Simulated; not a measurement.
# Ru3Ce3Si3, PBE: a self-consistent calculation at fixed positions

Program: an electronic-structure code (development build), plane waves with its own PAW datasets. The cell is a known structure type with other elements put in, then strained and with its atoms displaced. It was generated, and needn't be a real material.

## Input

Lengths are in Å, energies in eV and positions fractional. Keys for the starting density, mixing and convergence are left out.

```yaml
crystal:
  lattice:
    - [3.68447, 6.382097, 0.000529]
    - [-3.657991, 6.36681, 0.012214]
    - [-0.006419, 0.004042, 4.031264]
  atoms:
    - { symbol: Ru, position: [0.26948, 0.755666, 0.012088] }
    - { symbol: Ru, position: [0.742676, 0.982723, 0.987286] }
    - { symbol: Ru, position: [0.977465, 0.261723, 0.985363] }
    - { symbol: Ce, position: [0.573041, 0.428317, 0.487033] }
    - { symbol: Ce, position: [0.410123, 0.027944, 0.559088] }
    - { symbol: Ce, position: [0.998502, 0.571065, 0.484968] }
    - { symbol: Si, position: [0.001167, 0.995198, 0.514488] }
    - { symbol: Si, position: [0.330413, 0.335556, 0.994314] }
    - { symbol: Si, position: [0.687711, 0.648109, 0.006898] }
kpoints:
  mp_grid: { grid: [3, 3, 5], shift: [0.0, 0.5, 0.0] }
magnetization:
  spin_polarized: false
scf:
  occupations: { method: fermi_dirac }
  lower_state_search: "off"
hamiltonian:
  pseudopotentials: { kind: paw }
  xc: pbe
basis:
  ecutwfc: 420
```

## Result

- Free energy: -39274.0821 eV per cell, -4363.7869 eV per atom (its zero depends on the PAW datasets)
- Energy extrapolated to zero smearing: -39273.8746 eV per cell
- Valence electrons: 96
- k-points at the start of the run: 23
- Spin: not polarised

Electrons near each atom are the smooth valence density's integral over a sphere (radii in Å: Ru 1.40, Ce 1.40, Si 1.40). The spheres may overlap, only waves up to 11 Å⁻¹ are summed, and the values aren't ionic charges.

| Atom | Electrons |
|---|---|
| Ru 1 | 14.87 |
| Ru 2 | 14.90 |
| Ru 3 | 14.95 |
| Ce 4 | 9.37 |
| Ce 5 | 9.40 |
| Ce 6 | 9.39 |
| Si 7 | 3.17 |
| Si 8 | 3.44 |
| Si 9 | 3.48 |

Long-wave Fourier components of the smooth valence density, as its integral over the cell times exp(-iG·r), in electrons:

| h k l | d, Å | Re | Im |
|---|---|---|---|
| 1 1 0 | 6.374 | 4.80 | -1.96 |
| 1 0 0 | 6.374 | 4.99 | 1.45 |
| 0 1 0 | 6.351 | 5.43 | -0.19 |
| 0 0 1 | 4.031 | 18.0 | 2.64 |
| 2 1 0 | 3.685 | -14.2 | -14.2 |
| 1 2 0 | 3.671 | -14.5 | 13.8 |
| 1 -1 0 | 3.671 | -14.1 | 11.2 |
| 1 1 1 | 3.410 | 11.8 | -4.75 |
| 1 0 -1 | 3.410 | 10.2 | 2.59 |
| 0 1 1 | 3.409 | 14.2 | 5.81 |
| 1 0 1 | 3.404 | 9.41 | 1.26 |
| 1 1 -1 | 3.404 | 10.1 | 0.47 |
| 0 1 -1 | 3.398 | 9.76 | -1.81 |
| 2 2 0 | 3.187 | 1.65 | -8.09 |

This state isn't known to be the ground state.
